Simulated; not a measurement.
# DyAg2In, a composed functional: a self-consistent calculation at fixed positions

Program: an electronic-structure code (development build), plane waves with its own PAW datasets. The cell matches entry 1509790 of the Crystallography Open Database, at 1.016 times its volume per atom.

## Input

Lengths are in Å, energies in eV and positions fractional. Keys for the starting density, mixing and convergence are left out.

```yaml
crystal:
  lattice:
    - [0.0, 3.47365765, 3.47365765]
    - [3.47365765, 0.0, 3.47365765]
    - [3.47365765, 3.47365765, 0.0]
  atoms:
    - { symbol: Dy, position: [0.0, 0.0, 0.0] }
    - { symbol: Ag, position: [0.25, 0.25, 0.25] }
    - { symbol: Ag, position: [0.75, 0.75, 0.75] }
    - { symbol: In, position: [0.5, 0.5, 0.5] }
kpoints:
  mp_grid: { grid: [5, 5, 5], shift: [0.0, 0.0, 0.0] }
magnetization:
  spin_polarized: false
scf:
  occupations: { method: fermi_dirac }
  lower_state_search: "off"
hamiltonian:
  pseudopotentials: { kind: paw }
  xc: { exchange: { rpbe: 0.2, b88: 0.8 }, correlation: lyp }
basis:
  ecutwfc: 420
```

## Result

- Free energy: -31439.9859 eV per cell, -7859.9965 eV per atom (its zero depends on the PAW datasets)
- Energy extrapolated to zero smearing: -31439.6336 eV per cell
- Valence electrons: 71
- k-points at the start of the run: 10
- Spin: not polarised

Electrons near each atom are the smooth valence density's integral over a sphere (radii in Å: Dy 1.40, Ag 1.40, In 1.40). The spheres may overlap, only waves up to 11 Å⁻¹ are summed, and the values aren't ionic charges.

| Atom | Electrons |
|---|---|
| Dy 1 | 17.97 |
| Ag 2 | 18.16 |
| Ag 3 | 18.16 |
| In 4 | 11.51 |

Long-wave Fourier components of the smooth valence density, as its integral over the cell times exp(-iG·r), in electrons:

| h k l | d, Å | Re | Im |
|---|---|---|---|
| 0 0 1 | 4.011 | 5.67 | 0.00 |
| 0 1 0 | 4.011 | 5.67 | 0.00 |
| 1 0 0 | 4.011 | 5.67 | 0.00 |
| 1 1 1 | 4.011 | 5.67 | 0.00 |
| 0 1 1 | 3.474 | -5.38 | 0.00 |
| 1 0 1 | 3.474 | -5.38 | 0.00 |
| 1 1 0 | 3.474 | -5.38 | 0.00 |
| 0 1 -1 | 2.456 | 38.2 | 0.00 |
| 1 0 -1 | 2.456 | 38.2 | 0.00 |
| 1 1 2 | 2.456 | 38.2 | 0.00 |
| 1 2 1 | 2.456 | 38.2 | 0.00 |
| 1 -1 0 | 2.456 | 38.2 | 0.00 |
| 2 1 1 | 2.456 | 38.2 | 0.00 |
| 0 1 2 | 2.095 | 4.18 | 0.00 |

A later search on this cell and these settings reached a state 3.1 meV per atom lower, so the state above isn't the ground state.
